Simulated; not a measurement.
# I6Pd2Bi2, LDA: a self-consistent calculation at fixed positions

Program: an electronic-structure code (development build), plane waves with its own PAW datasets. The cell is a known structure type with other elements put in, at an estimated volume. It was generated, and needn't be a real material.

## Input

Lengths are in Å, energies in eV and positions fractional. Keys for the starting density, mixing and convergence are left out.

```yaml
crystal:
  lattice:
    - [4.56000909, 0.0, 0.0]
    - [2.28000505, -7.33791767, 0.0]
    - [0.0, 0.0, -11.69038549]
  atoms:
    - { symbol: I, position: [0.9224, 0.1552, 0.75] }
    - { symbol: I, position: [0.0776, 0.8448, 0.25] }
    - { symbol: Pd, position: [0.2489, 0.5022, 0.75] }
    - { symbol: Pd, position: [0.7511, 0.4978, 0.25] }
    - { symbol: I, position: [0.6436, 0.7128, 0.9435] }
    - { symbol: I, position: [0.3564, 0.2872, 0.4435] }
    - { symbol: I, position: [0.3564, 0.2872, 0.0565] }
    - { symbol: I, position: [0.6436, 0.7128, 0.5565] }
    - { symbol: Bi, position: [0.0, 0.0, 0.0] }
    - { symbol: Bi, position: [0.0, 0.0, 0.5] }
kpoints:
  mp_grid: { grid: [4, 3, 2], shift: [0.5, 0.5, 0.0] }
magnetization:
  spin_polarized: false
scf:
  occupations: { method: fermi_dirac, width: 0.0575 }
  lower_state_search: "off"
hamiltonian:
  pseudopotentials: { kind: paw }
  xc: lda
basis:
  ecutwfc: 420
```

## Result

- Free energy: -81993.1489 eV per cell, -8199.3149 eV per atom (its zero depends on the PAW datasets)
- Energy extrapolated to zero smearing: -81993.1241 eV per cell
- Valence electrons: 168
- k-points at the start of the run: 12
- Spin: not polarised

Electrons near each atom are the smooth valence density's integral over a sphere (radii in Å: I 1.40, Pd 1.40, Bi 1.40). The spheres may overlap, only waves up to 11 Å⁻¹ are summed, and the values aren't ionic charges.

| Atom | Electrons |
|---|---|
| I 1 | 15.02 |
| I 2 | 15.02 |
| Pd 3 | 16.88 |
| Pd 4 | 16.88 |
| I 5 | 15.00 |
| I 6 | 15.00 |
| I 7 | 15.00 |
| I 8 | 15.00 |
| Bi 9 | 12.59 |
| Bi 10 | 12.59 |

Long-wave Fourier components of the smooth valence density, as its integral over the cell times exp(-iG·r), in electrons:

| h k l | d, Å | Re | Im |
|---|---|---|---|
| 0 1 0 | 7.338 | -4.16 | 0.00 |
| 0 1 1 | 6.215 | 4.05 | 0.00 |
| 0 1 -1 | 6.215 | -4.05 | 0.00 |
| 0 0 2 | 5.845 | 7.32 | 0.00 |
| 0 1 2 | 4.572 | 27.0 | 0.00 |
| 0 1 -2 | 4.572 | 27.0 | 0.00 |
| 1 0 0 | 4.355 | 11.9 | 0.00 |
| 1 1 0 | 4.355 | 11.9 | 0.00 |
| 1 0 1 | 4.081 | 2.85 | 0.00 |
| 1 0 -1 | 4.081 | -2.85 | 0.00 |
| 1 1 1 | 4.081 | -2.85 | 0.00 |
| 1 1 -1 | 4.081 | 2.85 | 0.00 |
| 0 2 0 | 3.669 | -5.21 | 0.00 |
| 0 2 1 | 3.501 | 28.9 | 0.00 |

This state isn't known to be the ground state.
